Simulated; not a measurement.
# Pd5Sr, a composed functional: a self-consistent calculation at fixed positions

Program: an electronic-structure code (development build), plane waves with its own PAW datasets. The cell is strained, with displaced atoms. It was generated, and needn't be a real material.

## Input

Lengths are in Å, energies in eV and positions fractional. Keys for the starting density, mixing and convergence are left out.

```yaml
crystal:
  lattice:
    - [2.72664, 4.656087, 0.016393]
    - [-2.715269, 4.649521, 0.082224]
    - [-0.053726, 0.046467, 4.392328]
  atoms:
    - { symbol: Pd, position: [0.337438, 0.325147, 0.002608] }
    - { symbol: Pd, position: [0.657836, 0.673007, 0.002431] }
    - { symbol: Pd, position: [0.503394, 0.504498, 0.499727] }
    - { symbol: Pd, position: [0.515391, 0.996019, 0.497821] }
    - { symbol: Pd, position: [0.995113, 0.495598, 0.48219] }
    - { symbol: Sr, position: [0.012715, 0.00245, 0.996765] }
kpoints:
  mp_grid: { grid: [4, 4, 4], shift: [0.0, 0.0, 0.0] }
magnetization:
  spin_polarized: false
scf:
  occupations: { method: gaussian, width: 0.1727 }
  lower_state_search: "off"
hamiltonian:
  pseudopotentials: { kind: paw }
  xc: { exchange: r2scan, correlation: pbesol }
basis:
  ecutwfc: 500
```

## Result

- Free energy: -38534.1964 eV per cell, -6422.3661 eV per atom (its zero depends on the PAW datasets)
- Energy extrapolated to zero smearing: -38534.1812 eV per cell
- Valence electrons: 100
- k-points at the start of the run: 36
- Spin: not polarised

Electrons near each atom are the smooth valence density's integral over a sphere (radii in Å: Pd 1.40, Sr 1.40). The spheres may overlap, only waves up to 11 Å⁻¹ are summed, and the values aren't ionic charges.

| Atom | Electrons |
|---|---|
| Pd 1 | 17.36 |
| Pd 2 | 17.40 |
| Pd 3 | 17.41 |
| Pd 4 | 17.41 |
| Pd 5 | 17.38 |
| Sr 6 | 8.06 |

Long-wave Fourier components of the smooth valence density, as its integral over the cell times exp(-iG·r), in electrons:

| h k l | d, Å | Re | Im |
|---|---|---|---|
| 1 0 0 | 4.702 | -24.0 | 1.43 |
| 0 1 0 | 4.691 | -21.8 | 0.19 |
| 1 1 0 | 4.652 | -23.1 | -1.51 |
| 0 0 1 | 4.391 | -7.84 | -2.18 |
| 0 1 1 | 3.257 | 5.91 | 1.05 |
| 1 1 1 | 3.227 | 4.69 | 1.53 |
| 1 0 -1 | 3.226 | 4.08 | -1.56 |
| 1 0 1 | 3.193 | 4.13 | -3.29 |
| 1 1 -1 | 3.160 | 4.68 | -2.08 |
| 0 1 -1 | 3.156 | 5.80 | -1.94 |
| 1 -1 0 | 2.720 | 14.6 | 1.28 |
| 2 1 0 | 2.698 | 14.3 | -1.90 |
| 1 2 0 | 2.691 | 14.4 | 2.36 |
| 2 0 0 | 2.351 | 22.7 | -2.32 |

This state isn't known to be the ground state.
